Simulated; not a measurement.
# La4Ni4O12, PBE +U: a self-consistent calculation at fixed positions

Program: an electronic-structure code (development build), plane waves with its own PAW datasets. The cell matches entry 1000308 of the Crystallography Open Database, at 1.041 times its volume per atom.

## Input

Lengths are in Å, energies in eV and positions fractional. Keys for the starting density, mixing and convergence are left out.

```yaml
crystal:
  lattice:
    - [2.76316675, -1.59531522, 8.85090926]
    - [-2.76316675, 1.59531522, 4.42545463]
    - [2.76316675, 4.78594567, 0.0]
  atoms:
    - { symbol: La, position: [0.25, 0.25, 0.0] }
    - { symbol: La, position: [0.75, 0.25, 0.5] }
    - { symbol: La, position: [0.25, 0.75, 0.5] }
    - { symbol: La, position: [0.75, 0.75, 0.0] }
    - { symbol: Ni, position: [0.0, 0.0, 0.0], spin: 2.0 }
    - { symbol: Ni, position: [0.5, 0.0, 0.5], spin: -2.0 }
    - { symbol: Ni, position: [0.0, 0.5, 0.5], spin: 2.0 }
    - { symbol: Ni, position: [0.5, 0.5, 0.0], spin: -2.0 }
    - { symbol: O, position: [0.0234, 0.7032, 0.7734] }
    - { symbol: O, position: [0.5234, 0.7032, 0.2734] }
    - { symbol: O, position: [0.4766, 0.7968, 0.7734] }
    - { symbol: O, position: [0.9766, 0.7968, 0.2734] }
    - { symbol: O, position: [0.25, 0.25, 0.4532] }
    - { symbol: O, position: [0.75, 0.25, 0.9532] }
    - { symbol: O, position: [0.4766, 0.2968, 0.7266] }
    - { symbol: O, position: [0.9766, 0.2968, 0.2266] }
    - { symbol: O, position: [0.0234, 0.2032, 0.7266] }
    - { symbol: O, position: [0.5234, 0.2032, 0.2266] }
    - { symbol: O, position: [0.25, 0.75, 0.0468] }
    - { symbol: O, position: [0.75, 0.75, 0.5468] }
kpoints:
  mp_grid: { grid: [3, 4, 3], shift: [0.5, 0.5, 0.0] }
magnetization:
  spin_polarized: true
scf:
  occupations: { method: fermi_dirac, width: 0.1468 }
hamiltonian:
  pseudopotentials: { kind: paw }
  xc: pbe
  hubbard: { projectors: atomic, sites: [{ species: Ni, l: d, u_eff: 6.6 }] }
total_charge: 2
basis:
  ecutwfc: 420
```

## Result

- Free energy: -55195.5662 eV per cell, -2759.7783 eV per atom (its zero depends on the PAW datasets)
- Energy extrapolated to zero smearing: -55195.3016 eV per cell
- Valence electrons: 186
- k-points at the start of the run: 12
- Spin: collinear
- Total spin moment of the cell: about -2.3 μB

Electrons near each atom are the smooth valence density's integral over a sphere (radii in Å: La 1.40, Ni 1.38, O 0.95). The spheres may overlap, only waves up to 11 Å⁻¹ are summed, and the values aren't ionic charges. The spin moments are the program's own, from other spheres that don't overlap.

| Atom | Electrons | Spin moment, μB |
|---|---|---|
| La 1 | 8.03 | 0.00 |
| La 2 | 8.03 | 0.00 |
| La 3 | 8.03 | 0.00 |
| La 4 | 8.03 | 0.00 |
| Ni 5 | 18.25 | -1.24 |
| Ni 6 | 18.25 | -1.24 |
| Ni 7 | 18.25 | -1.24 |
| Ni 8 | 18.25 | -1.24 |
| O 9 | 5.60 | 0.23 |
| O 10 | 5.60 | 0.23 |
| O 11 | 5.60 | 0.23 |
| O 12 | 5.60 | 0.23 |
| O 13 | 5.60 | 0.23 |
| O 14 | 5.60 | 0.23 |
| O 15 | 5.60 | 0.23 |
| O 16 | 5.60 | 0.23 |
| O 17 | 5.60 | 0.23 |
| O 18 | 5.60 | 0.23 |
| O 19 | 5.60 | 0.23 |
| O 20 | 5.60 | 0.23 |

Long-wave Fourier components of the smooth valence density, as its integral over the cell times exp(-iG·r), in electrons:

| h k l | d, Å | Re | Im |
|---|---|---|---|
| 1 1 1 | 3.882 | 54.8 | 0.00 |
| 1 1 -1 | 3.882 | 54.8 | 0.00 |
| 2 0 0 | 3.882 | 54.8 | 0.00 |
| 0 0 2 | 2.763 | 46.9 | 0.00 |
| 1 -1 1 | 2.763 | 46.9 | 0.00 |
| 1 -1 -1 | 2.763 | 46.9 | 0.00 |
| 3 1 1 | 2.727 | 49.2 | 0.00 |
| 3 1 -1 | 2.727 | 49.2 | 0.00 |
| 2 2 0 | 2.727 | 49.2 | 0.00 |
| 2 1 2 | 2.344 | -16.6 | 0.00 |
| 2 1 -2 | 2.344 | 16.6 | 0.00 |
| 1 2 1 | 2.344 | 16.6 | 0.00 |
| 1 2 -1 | 2.344 | -16.6 | 0.00 |
| 3 0 1 | 2.344 | 16.6 | 0.00 |

This state isn't known to be the ground state.
